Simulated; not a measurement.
# NiZrGe, PBE +U: a self-consistent calculation at fixed positions

Program: an electronic-structure code (development build), plane waves with its own PAW datasets. The cell is a known structure type with other elements put in, then strained and with its atoms displaced. It was generated, and needn't be a real material.

## Input

Lengths are in Å, energies in eV and positions fractional. Keys for the starting density, mixing and convergence are left out.

```yaml
crystal:
  lattice:
    - [0.180815, 2.957432, 3.108339]
    - [2.942644, 0.202832, 3.086321]
    - [3.036742, 3.029513, 0.108734]
  atoms:
    - { symbol: Ni, position: [0.510744, 0.485613, 0.514037] }
    - { symbol: Zr, position: [0.242608, 0.257961, 0.238461] }
    - { symbol: Ge, position: [0.013613, 0.996356, 0.000695] }
kpoints:
  mp_grid: { grid: [6, 6, 5], shift: [0.0, 0.0, 0.0] }
magnetization:
  spin_polarized: false
scf:
  occupations: { method: fermi_dirac }
  lower_state_search: "off"
hamiltonian:
  pseudopotentials: { kind: paw }
  xc: pbe
  hubbard:
    projectors: all-electron-ortho-atomic
    sites: [{ species: Ni, l: d, u_eff: 5.08 }]
basis:
  ecutwfc: 420
```

## Result

- Free energy: -14315.4753 eV per cell, -4771.8251 eV per atom (its zero depends on the PAW datasets)
- Energy extrapolated to zero smearing: -14315.4444 eV per cell
- Valence electrons: 44
- k-points at the start of the run: 92
- Spin: not polarised

Electrons near each atom are the smooth valence density's integral over a sphere (radii in Å: Ni 1.38, Zr 1.40, Ge 1.40). The spheres may overlap, only waves up to 11 Å⁻¹ are summed, and the values aren't ionic charges.

| Atom | Electrons |
|---|---|
| Ni 1 | 17.88 |
| Zr 2 | 10.50 |
| Ge 3 | 13.31 |

Eigenvalues of the Hubbard occupation matrices (for one spin):

- Ni 1 3d: 0.87 0.88 0.92 0.92 0.92

Long-wave Fourier components of the smooth valence density, as the integral over the cell of the density times exp(-iG·r), in electrons:

| h k l | d, Å | Re | Im |
|---|---|---|---|
| 1 1 1 | 3.589 | -4.62 | 7.37 |
| 0 0 1 | 3.422 | -3.56 | -5.54 |
| 1 0 0 | 3.299 | -3.80 | -6.42 |
| 0 1 0 | 3.267 | -4.38 | -7.49 |
| 1 1 0 | 3.040 | 17.5 | -0.27 |
| 0 1 1 | 2.889 | 17.2 | 0.08 |
| 1 0 1 | 2.880 | 17.1 | -3.63 |
| 1 1 2 | 2.143 | 22.3 | -1.74 |
| 2 1 1 | 2.136 | 22.2 | -2.22 |
| 1 2 1 | 2.122 | 22.2 | 0.03 |
| 1 0 -1 | 2.067 | 21.7 | -0.47 |
| 0 1 -1 | 2.048 | 21.3 | 1.72 |
| 1 -1 0 | 1.950 | 20.3 | -2.12 |
| 2 2 1 | 1.869 | -2.96 | -3.13 |

This state isn't known to be the ground state. Spin polarisation was switched off, and a magnetic state may lie much lower.
